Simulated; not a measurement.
# CdPb2Mg2, PBE: a self-consistent calculation at fixed positions

Program: an electronic-structure code (development build), plane waves with its own PAW datasets. The cell is a known structure type with other elements put in, then strained and with its atoms displaced. It was generated, and needn't be a real material.

## Input

Lengths are in Å, energies in eV and positions fractional. Keys for the starting density, mixing and convergence are left out.

```yaml
crystal:
  lattice:
    - [2.176624, 3.984698, -0.071509]
    - [-2.191581, 3.993333, 0.057865]
    - [-0.209298, -0.012743, 7.551848]
  atoms:
    - { symbol: Cd, position: [0.057168, 0.964392, 0.990419] }
    - { symbol: Pb, position: [0.616312, 0.729525, 0.218489] }
    - { symbol: Pb, position: [0.393082, 0.245713, 0.736856] }
    - { symbol: Mg, position: [0.724295, 0.70824, 0.617487] }
    - { symbol: Mg, position: [0.309442, 0.357449, 0.365831] }
kpoints:
  mp_grid: { grid: [5, 5, 3], shift: [0.0, 0.0, 0.5] }
magnetization:
  spin_polarized: false
scf:
  occupations: { method: fermi_dirac }
  lower_state_search: "off"
hamiltonian:
  pseudopotentials: { kind: paw }
  xc: pbe
basis:
  ecutwfc: 420
```

## Result

- Free energy: -35912.5071 eV per cell, -7182.5014 eV per atom (its zero depends on the PAW datasets)
- Energy extrapolated to zero smearing: -35912.4738 eV per cell
- Valence electrons: 68
- k-points at the start of the run: 38
- Spin: not polarised

Electrons near each atom are the smooth valence density's integral over a sphere (radii in Å: Cd 1.40, Pb 1.40, Mg 1.40). The spheres may overlap, only waves up to 11 Å⁻¹ are summed, and the values aren't ionic charges.

| Atom | Electrons |
|---|---|
| Cd 1 | 18.68 |
| Pb 2 | 12.19 |
| Pb 3 | 12.27 |
| Mg 4 | 9.24 |
| Mg 5 | 9.02 |

Long-wave Fourier components of the smooth valence density, as its integral over the cell times exp(-iG·r), in electrons:

| h k l | d, Å | Re | Im |
|---|---|---|---|
| 0 0 1 | 7.542 | 6.98 | 0.65 |
| 1 1 0 | 3.989 | -7.24 | 0.94 |
| 0 1 0 | 3.834 | 7.25 | 4.78 |
| 1 0 0 | 3.821 | -3.85 | -4.57 |
| 0 0 2 | 3.771 | -2.52 | -3.25 |
| 1 1 -1 | 3.531 | 28.4 | -4.32 |
| 1 1 1 | 3.521 | 15.2 | -7.73 |
| 0 1 1 | 3.487 | 26.1 | 8.60 |
| 1 0 -1 | 3.482 | 14.7 | -6.05 |
| 0 1 -1 | 3.353 | 11.2 | -0.23 |
| 1 0 1 | 3.340 | 16.3 | -2.74 |
| 1 0 -2 | 2.757 | 7.33 | -5.99 |
| 0 1 2 | 2.756 | 26.1 | 3.75 |
| 1 1 -2 | 2.745 | 29.7 | -9.10 |

This state isn't known to be the ground state.
